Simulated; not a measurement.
# Mn4Y2, PBE: a self-consistent calculation at fixed positions

Program: an electronic-structure code (development build), plane waves with its own PAW datasets. The cell matches entry 1538709 of the Crystallography Open Database, at 1.037 times its volume per atom.

## Input

Lengths are in Å, energies in eV and positions fractional. Keys for the starting density, mixing and convergence are left out.

```yaml
crystal:
  lattice:
    - [0.0, 3.876261, 3.876261]
    - [3.876261, 0.0, 3.876261]
    - [3.876261, 3.876261, 0.0]
  atoms:
    - { symbol: Mn, position: [0.625, 0.625, 0.625] }
    - { symbol: Mn, position: [0.125, 0.625, 0.625] }
    - { symbol: Mn, position: [0.625, 0.625, 0.125] }
    - { symbol: Mn, position: [0.625, 0.125, 0.625] }
    - { symbol: "Y", position: [0.0, 0.0, 0.0] }
    - { symbol: "Y", position: [0.25, 0.25, 0.25] }
kpoints:
  mp_grid: { grid: [4, 4, 4], shift: [0.0, 0.0, 0.0] }
magnetization:
  spin_polarized: false
scf:
  occupations: { method: fermi_dirac }
  lower_state_search: "off"
hamiltonian:
  pseudopotentials: { kind: paw }
  xc: pbe
basis:
  ecutwfc: 420
```

## Result

- Free energy: -23290.2592 eV per cell, -3881.7099 eV per atom (its zero depends on the PAW datasets)
- Energy extrapolated to zero smearing: -23290.0631 eV per cell
- Valence electrons: 82
- k-points at the start of the run: 8
- Spin: not polarised

Electrons near each atom are the smooth valence density's integral over a sphere (radii in Å: Mn 1.40, Y 1.40). The spheres may overlap, only waves up to 11 Å⁻¹ are summed, and the values aren't ionic charges.

| Atom | Electrons |
|---|---|
| Mn 1 | 14.29 |
| Mn 2 | 14.29 |
| Mn 3 | 14.29 |
| Mn 4 | 14.29 |
| Y 5 | 8.87 |
| Y 6 | 8.87 |

Long-wave Fourier components of the smooth valence density, as its integral over the cell times exp(-iG·r), in electrons:

| h k l | d, Å | Re | Im |
|---|---|---|---|
| 1 1 1 | 4.476 | -10.2 | -10.2 |
| 0 1 0 | 4.476 | -10.2 | 10.2 |
| 1 0 0 | 4.476 | -10.2 | 10.2 |
| 0 0 1 | 4.476 | -10.2 | 10.2 |
| 1 1 2 | 2.741 | 9.32 | 0.00 |
| 1 2 1 | 2.741 | 9.32 | 0.00 |
| 1 -1 0 | 2.741 | 9.32 | 0.00 |
| 2 1 1 | 2.741 | 9.32 | 0.00 |
| 0 1 -1 | 2.741 | 9.32 | 0.00 |
| 1 0 -1 | 2.741 | 9.32 | 0.00 |
| 0 2 1 | 2.337 | 15.9 | 15.9 |
| 1 2 2 | 2.337 | 15.9 | -15.9 |
| 2 0 1 | 2.337 | 15.9 | 15.9 |
| 2 1 2 | 2.337 | 15.9 | -15.9 |

This state isn't known to be the ground state.
